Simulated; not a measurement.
# Si2Rh4Ce2, PBE: a self-consistent calculation at fixed positions

Program: an electronic-structure code (development build), plane waves with its own PAW datasets. The cell is strained, with displaced atoms. It was generated, and needn't be a real material.

## Input

Lengths are in Å, energies in eV and positions fractional. Keys for the starting density, mixing and convergence are left out.

```yaml
crystal:
  lattice:
    - [3.978684, -0.013911, -0.067254]
    - [2.019857, -9.105408, -0.059884]
    - [0.06769, -0.012047, -4.226173]
  atoms:
    - { symbol: Si, position: [0.371191, 0.362538, 0.790193] }
    - { symbol: Si, position: [0.771458, 0.650809, 0.287799] }
    - { symbol: Rh, position: [0.762849, 0.479569, 0.798827] }
    - { symbol: Rh, position: [0.255587, 0.494164, 0.139277] }
    - { symbol: Ce, position: [0.127677, 0.775067, 0.73011] }
    - { symbol: Ce, position: [0.91719, 0.199046, 0.277638] }
    - { symbol: Rh, position: [0.411085, 0.109904, 0.732814] }
    - { symbol: Rh, position: [0.546509, 0.904774, 0.26706] }
kpoints:
  mp_grid: { grid: [5, 2, 4], shift: [0.0, 0.0, 0.5] }
magnetization:
  spin_polarized: false
scf:
  occupations: { method: fermi_dirac }
  lower_state_search: "off"
hamiltonian:
  pseudopotentials: { kind: paw }
  xc: pbe
basis:
  ecutwfc: 420
```

## Result

- Free energy: -40037.3756 eV per cell, -5004.6720 eV per atom (its zero depends on the PAW datasets)
- Energy extrapolated to zero smearing: -40037.1643 eV per cell
- Valence electrons: 100
- k-points at the start of the run: 20
- Spin: not polarised

Electrons near each atom are the smooth valence density's integral over a sphere (radii in Å: Si 1.40, Rh 1.40, Ce 1.40). The spheres may overlap, only waves up to 11 Å⁻¹ are summed, and the values aren't ionic charges.

| Atom | Electrons |
|---|---|
| Si 1 | 5.24 |
| Si 2 | 3.80 |
| Rh 3 | 16.77 |
| Rh 4 | 17.00 |
| Ce 5 | 9.33 |
| Ce 6 | 9.33 |
| Rh 7 | 16.33 |
| Rh 8 | 16.26 |

Long-wave Fourier components of the smooth valence density, as its integral over the cell times exp(-iG·r), in electrons:

| h k l | d, Å | Re | Im |
|---|---|---|---|
| 0 1 0 | 9.098 | -5.63 | -3.25 |
| 0 2 0 | 4.549 | 20.1 | 1.74 |
| 0 0 1 | 4.224 | 7.62 | 2.55 |
| 1 1 0 | 3.891 | -16.0 | -1.74 |
| 1 0 0 | 3.880 | -13.4 | -4.09 |
| 0 1 1 | 3.840 | -7.77 | -5.28 |
| 0 1 -1 | 3.823 | -21.7 | 2.95 |
| 1 2 0 | 3.336 | -18.8 | -2.41 |
| 1 -1 0 | 3.316 | -14.3 | -1.84 |
| 0 2 1 | 3.104 | 23.4 | 1.62 |
| 0 2 -1 | 3.087 | -1.52 | 3.07 |
| 0 3 0 | 3.033 | -32.4 | -5.99 |
| 1 1 1 | 2.911 | 8.30 | 5.62 |
| 1 0 1 | 2.903 | -1.83 | -3.10 |

This state isn't known to be the ground state.
